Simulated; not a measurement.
# YSi2Pt2, PBE: a self-consistent calculation at fixed positions

Program: an electronic-structure code (development build), plane waves with its own PAW datasets. The cell is strained, with displaced atoms. It was generated, and needn't be a real material.

## Input

Lengths are in Å, energies in eV and positions fractional. Keys for the starting density, mixing and convergence are left out.

```yaml
crystal:
  lattice:
    - [-0.009428, 4.473656, -0.010851]
    - [4.219801, -0.009428, 0.033697]
    - [2.065446, 2.24491, -4.972064]
  atoms:
    - { symbol: "Y", position: [0.015249, 0.083314, 0.968068] }
    - { symbol: Si, position: [0.440794, 0.346909, 0.255856] }
    - { symbol: Si, position: [0.666035, 0.610081, 0.755289] }
    - { symbol: Pt, position: [0.697976, 0.210156, 0.52381] }
    - { symbol: Pt, position: [0.208052, 0.714222, 0.52949] }
kpoints:
  mp_grid: { grid: [5, 5, 4], shift: [0.5, 0.5, 0.5] }
magnetization:
  spin_polarized: false
scf:
  occupations: { method: fermi_dirac, width: 0.0113 }
  lower_state_search: "off"
hamiltonian:
  pseudopotentials: { kind: paw }
  xc: pbe
basis:
  ecutwfc: 420
```

## Result

- Free energy: -30170.0490 eV per cell, -6034.0098 eV per atom (its zero depends on the PAW datasets)
- Energy extrapolated to zero smearing: -30170.0486 eV per cell
- Valence electrons: 55
- k-points at the start of the run: 50
- Spin: not polarised

Electrons near each atom are the smooth valence density's integral over a sphere (radii in Å: Y 1.40, Si 1.40, Pt 1.40). The spheres may overlap, only waves up to 11 Å⁻¹ are summed, and the values aren't ionic charges.

| Atom | Electrons |
|---|---|
| Y 1 | 8.83 |
| Si 2 | 3.72 |
| Si 3 | 3.90 |
| Pt 4 | 17.24 |
| Pt 5 | 17.19 |

Long-wave Fourier components of the smooth valence density, as its integral over the cell times exp(-iG·r), in electrons:

| h k l | d, Å | Re | Im |
|---|---|---|---|
| 0 0 1 | 4.983 | -21.4 | 6.58 |
| 1 0 1 | 4.089 | 5.85 | 1.88 |
| 1 0 0 | 4.074 | 3.26 | 0.09 |
| 0 1 0 | 3.908 | 3.61 | -3.70 |
| 0 1 1 | 3.863 | 2.81 | -2.49 |
| 1 -1 0 | 3.076 | -15.4 | -0.17 |
| 1 1 1 | 3.063 | -13.6 | -10.8 |
| 1 0 2 | 2.673 | 3.91 | 1.01 |
| 1 0 -1 | 2.661 | 5.27 | -1.49 |
| 1 -1 1 | 2.635 | 22.3 | 0.67 |
| 0 1 -1 | 2.631 | 4.34 | -2.72 |
| 1 1 0 | 2.619 | 19.7 | 7.08 |
| 1 -1 -1 | 2.600 | 22.5 | 5.12 |
| 1 1 2 | 2.600 | 22.4 | 2.82 |

This state isn't known to be the ground state.
